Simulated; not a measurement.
# Si4Gd4Co2, r2SCAN: a self-consistent calculation at fixed positions

Program: an electronic-structure code (development build), plane waves with its own PAW datasets. The cell is strained, with displaced atoms. It was generated, and needn't be a real material.

## Input

Lengths are in Å, energies in eV and positions fractional. Keys for the starting density, mixing and convergence are left out.

```yaml
crystal:
  lattice:
    - [0.044583, 4.046886, 0.059262]
    - [5.235468, -1.966878, -0.024122]
    - [-0.364958, 1.894003, -8.660809]
  atoms:
    - { symbol: Si, position: [0.347131, 0.263943, 0.564183] }
    - { symbol: Si, position: [0.629989, 0.718951, 0.440523] }
    - { symbol: Gd, position: [0.188325, 0.265885, 0.894092] }
    - { symbol: Gd, position: [0.803529, 0.731292, 0.100938] }
    - { symbol: Gd, position: [0.989584, 0.658374, 0.662723] }
    - { symbol: Gd, position: [0.999761, 0.321261, 0.328753] }
    - { symbol: Co, position: [0.276049, 0.930815, 0.376424] }
    - { symbol: Co, position: [0.723958, 0.082236, 0.626893] }
    - { symbol: Si, position: [0.481294, 0.871874, 0.874845] }
    - { symbol: Si, position: [0.505162, 0.135696, 0.13215] }
kpoints:
  mp_grid: { grid: [5, 4, 2], shift: [0.5, 0.0, 0.0] }
magnetization:
  spin_polarized: false
scf:
  occupations: { method: fermi_dirac }
  lower_state_search: standard
hamiltonian:
  pseudopotentials: { kind: paw }
  xc: r2scan
basis:
  ecutwfc: 500
```

## Result

- Free energy: -50178.1690 eV per cell, -5017.8169 eV per atom (its zero depends on the PAW datasets)
- Energy extrapolated to zero smearing: -50177.8876 eV per cell
- Valence electrons: 122
- k-points at the start of the run: 22
- Spin: not polarised

Electrons near each atom are the smooth valence density's integral over a sphere (radii in Å: Si 1.40, Gd 1.40, Co 1.39). The spheres may overlap, only waves up to 11 Å⁻¹ are summed, and the values aren't ionic charges.

| Atom | Electrons |
|---|---|
| Si 1 | 3.71 |
| Si 2 | 3.61 |
| Gd 3 | 15.96 |
| Gd 4 | 15.94 |
| Gd 5 | 16.00 |
| Gd 6 | 16.01 |
| Co 7 | 16.94 |
| Co 8 | 16.95 |
| Si 9 | 3.53 |
| Si 10 | 3.57 |

Long-wave Fourier components of the smooth valence density, as its integral over the cell times exp(-iG·r), in electrons:

| h k l | d, Å | Re | Im |
|---|---|---|---|
| 0 0 1 | 8.687 | -14.8 | 0.20 |
| 0 1 0 | 5.252 | 12.8 | -2.21 |
| 0 1 -1 | 4.587 | -15.8 | 1.94 |
| 0 1 1 | 4.407 | -6.69 | -0.35 |
| 0 0 2 | 4.344 | -3.54 | -0.59 |
| 1 0 0 | 3.747 | 23.1 | 0.73 |
| 1 0 1 | 3.680 | -7.46 | 0.39 |
| 1 -1 0 | 3.673 | -5.55 | -0.09 |
| 1 -1 1 | 3.656 | 25.5 | -0.04 |
| 0 1 -2 | 3.424 | -18.5 | 0.36 |
| 0 1 2 | 3.275 | 26.7 | 4.40 |
| 1 0 -1 | 3.243 | 3.17 | 0.01 |
| 1 -1 -1 | 3.163 | 33.1 | 1.97 |
| 1 -1 2 | 3.132 | 3.78 | -0.10 |

This state isn't known to be the ground state.
